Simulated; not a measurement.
# Al5Hg2LaS6, r2SCAN: a self-consistent calculation at fixed positions

Program: an electronic-structure code (development build), plane waves with its own PAW datasets. The cell is disordered. It was generated, and needn't be a real material.

## Input

Lengths are in Å, energies in eV and positions fractional. Keys for the starting density, mixing and convergence are left out.

```yaml
crystal:
  lattice:
    - [7.125224, 0.40374, -0.886189]
    - [-0.709938, 7.120078, -0.022209]
    - [0.199829, 1.324308, 5.41846]
  atoms:
    - { symbol: Al, position: [0.548159, 0.194727, 0.031804] }
    - { symbol: Al, position: [0.368011, 0.853146, 0.141475] }
    - { symbol: Al, position: [0.83038, 0.699506, 0.038695] }
    - { symbol: Hg, position: [0.718478, 0.033305, 0.705275] }
    - { symbol: Hg, position: [0.342551, 0.930685, 0.594876] }
    - { symbol: La, position: [0.430729, 0.397432, 0.45986] }
    - { symbol: S, position: [0.068902, 0.962146, 0.869041] }
    - { symbol: S, position: [0.096421, 0.656295, 0.534446] }
    - { symbol: S, position: [0.150671, 0.568604, 0.011002] }
    - { symbol: S, position: [0.87948, 0.342612, 0.062089] }
    - { symbol: Al, position: [0.490547, 0.60959, 0.897511] }
    - { symbol: Al, position: [0.844009, 0.985187, 0.270715] }
    - { symbol: S, position: [0.171452, 0.162152, 0.157604] }
    - { symbol: S, position: [0.862558, 0.389291, 0.607378] }
kpoints:
  mp_grid: { grid: [3, 3, 4], shift: [0.0, 0.0, 0.0] }
magnetization:
  spin_polarized: false
scf:
  occupations: { method: fermi_dirac, width: 0.1252 }
  lower_state_search: "off"
hamiltonian:
  pseudopotentials: { kind: paw }
  xc: r2scan
basis:
  ecutwfc: 500
```

## Result

- Free energy: -42054.3804 eV per cell, -3003.8843 eV per atom (its zero depends on the PAW datasets)
- Energy extrapolated to zero smearing: -42054.1892 eV per cell
- Valence electrons: 102
- k-points at the start of the run: 19
- Spin: not polarised

Electrons near each atom are the smooth valence density's integral over a sphere (radii in Å: Al 1.40, Hg 1.40, La 1.40, S 1.32). The spheres may overlap, only waves up to 11 Å⁻¹ are summed, and the values aren't ionic charges.

| Atom | Electrons |
|---|---|
| Al 1 | 2.04 |
| Al 2 | 2.00 |
| Al 3 | 1.99 |
| Hg 4 | 18.75 |
| Hg 5 | 18.75 |
| La 6 | 8.17 |
| S 7 | 5.38 |
| S 8 | 5.19 |
| S 9 | 5.36 |
| S 10 | 5.34 |
| Al 11 | 2.08 |
| Al 12 | 1.91 |
| S 13 | 5.30 |
| S 14 | 5.17 |

Long-wave Fourier components of the smooth valence density, as its integral over the cell times exp(-iG·r), in electrons:

| h k l | d, Å | Re | Im |
|---|---|---|---|
| 1 0 0 | 7.171 | -3.66 | -4.78 |
| 0 1 0 | 6.962 | 22.4 | -2.31 |
| 0 0 1 | 5.422 | -14.0 | 22.6 |
| 1 -1 0 | 5.063 | -21.8 | 2.96 |
| 1 1 0 | 4.930 | 3.88 | 2.61 |
| 0 1 1 | 4.845 | -14.1 | 18.7 |
| 1 0 -1 | 4.462 | 24.5 | 11.0 |
| 1 0 1 | 4.199 | 4.55 | 0.89 |
| 1 -1 -1 | 4.161 | 17.1 | 22.2 |
| 1 1 1 | 3.882 | -5.50 | 3.07 |
| 0 1 -1 | 3.872 | -4.23 | -24.0 |
| 2 0 0 | 3.585 | -14.5 | 8.22 |
| 0 2 0 | 3.481 | 24.2 | 8.22 |
| 1 1 -1 | 3.451 | 5.78 | -1.08 |

This state isn't known to be the ground state.
